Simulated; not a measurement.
# Br4Cu4Se4Hg4, a composed functional: a self-consistent calculation at fixed positions

Program: an electronic-structure code (development build), plane waves with its own PAW datasets. The cell is strained, with displaced atoms. It was generated, and needn't be a real material.

## Input

Lengths are in Å, energies in eV and positions fractional. Keys for the starting density, mixing and convergence are left out.

```yaml
crystal:
  lattice:
    - [10.168981, -0.009005, 0.05804]
    - [-0.003806, 4.274542, 0.010351]
    - [0.052664, 0.022219, 9.456907]
  atoms:
    - { symbol: Br, position: [0.267786, 0.013249, 0.466191] }
    - { symbol: Br, position: [0.759444, 0.997184, 0.541864] }
    - { symbol: Cu, position: [0.092738, 0.995973, 0.219196] }
    - { symbol: Cu, position: [0.421844, 0.99947, 0.218307] }
    - { symbol: Cu, position: [0.626698, 0.964651, 0.775814] }
    - { symbol: Cu, position: [0.913119, 0.031191, 0.786969] }
    - { symbol: Br, position: [0.254756, 0.962624, 0.015047] }
    - { symbol: Br, position: [0.732051, 0.986277, 0.987408] }
    - { symbol: Se, position: [0.0069, 0.487089, 0.757569] }
    - { symbol: Se, position: [0.492627, 0.484169, 0.774419] }
    - { symbol: Se, position: [0.504347, 0.503934, 0.234874] }
    - { symbol: Se, position: [0.005537, 0.458794, 0.219066] }
    - { symbol: Hg, position: [0.239889, 0.48587, 0.772731] }
    - { symbol: Hg, position: [0.765044, 0.516019, 0.200693] }
    - { symbol: Hg, position: [0.005795, 0.501606, 0.49962] }
    - { symbol: Hg, position: [0.503179, 0.504913, 0.501379] }
kpoints:
  mp_grid: { grid: [2, 4, 2], shift: [0.5, 0.0, 0.5] }
magnetization:
  spin_polarized: false
scf:
  occupations: { method: fermi_dirac }
  lower_state_search: "off"
hamiltonian:
  pseudopotentials: { kind: paw }
  xc:
    exchange: { pbe: { weight: 1.0, kappa: 0.709, mu: 0.1522 } }
    correlation: pbe
basis:
  ecutwfc: 420
```

## Result

- Free energy: -113896.2739 eV per cell, -7118.5171 eV per atom (its zero depends on the PAW datasets)
- Energy extrapolated to zero smearing: -113896.2718 eV per cell
- Valence electrons: 248
- k-points at the start of the run: 8
- Spin: not polarised

Electrons near each atom are the smooth valence density's integral over a sphere (radii in Å: Br 1.40, Cu 1.40, Se 1.40, Hg 1.40). The spheres may overlap, only waves up to 11 Å⁻¹ are summed, and the values aren't ionic charges.

| Atom | Electrons |
|---|---|
| Br 1 | 5.99 |
| Br 2 | 6.00 |
| Cu 3 | 18.58 |
| Cu 4 | 18.54 |
| Cu 5 | 18.52 |
| Cu 6 | 18.52 |
| Br 7 | 6.08 |
| Br 8 | 6.15 |
| Se 9 | 15.37 |
| Se 10 | 15.02 |
| Se 11 | 15.13 |
| Se 12 | 15.21 |
| Hg 13 | 18.61 |
| Hg 14 | 18.56 |
| Hg 15 | 18.56 |
| Hg 16 | 18.55 |

Long-wave Fourier components of the smooth valence density, as its integral over the cell times exp(-iG·r), in electrons:

| h k l | d, Å | Re | Im |
|---|---|---|---|
| 1 0 0 | 10.168 | 3.66 | 2.02 |
| 0 0 1 | 9.456 | -7.23 | 1.17 |
| 1 0 1 | 6.964 | -6.01 | 6.82 |
| 1 0 -1 | 6.886 | 8.63 | 0.45 |
| 2 0 0 | 5.084 | 58.5 | -4.97 |
| 0 0 2 | 4.728 | -91.8 | -7.92 |
| 2 0 1 | 4.499 | -23.7 | -8.64 |
| 2 0 -1 | 4.457 | -31.5 | 9.54 |
| 1 0 2 | 4.306 | -1.73 | -3.03 |
| 0 1 0 | 4.274 | -30.3 | -2.52 |
| 1 0 -2 | 4.269 | -5.85 | 2.44 |
| 1 -1 0 | 3.943 | 2.50 | 13.0 |
| 1 1 0 | 3.938 | -4.48 | -3.95 |
| 0 1 1 | 3.902 | 31.7 | -1.25 |

This state isn't known to be the ground state.
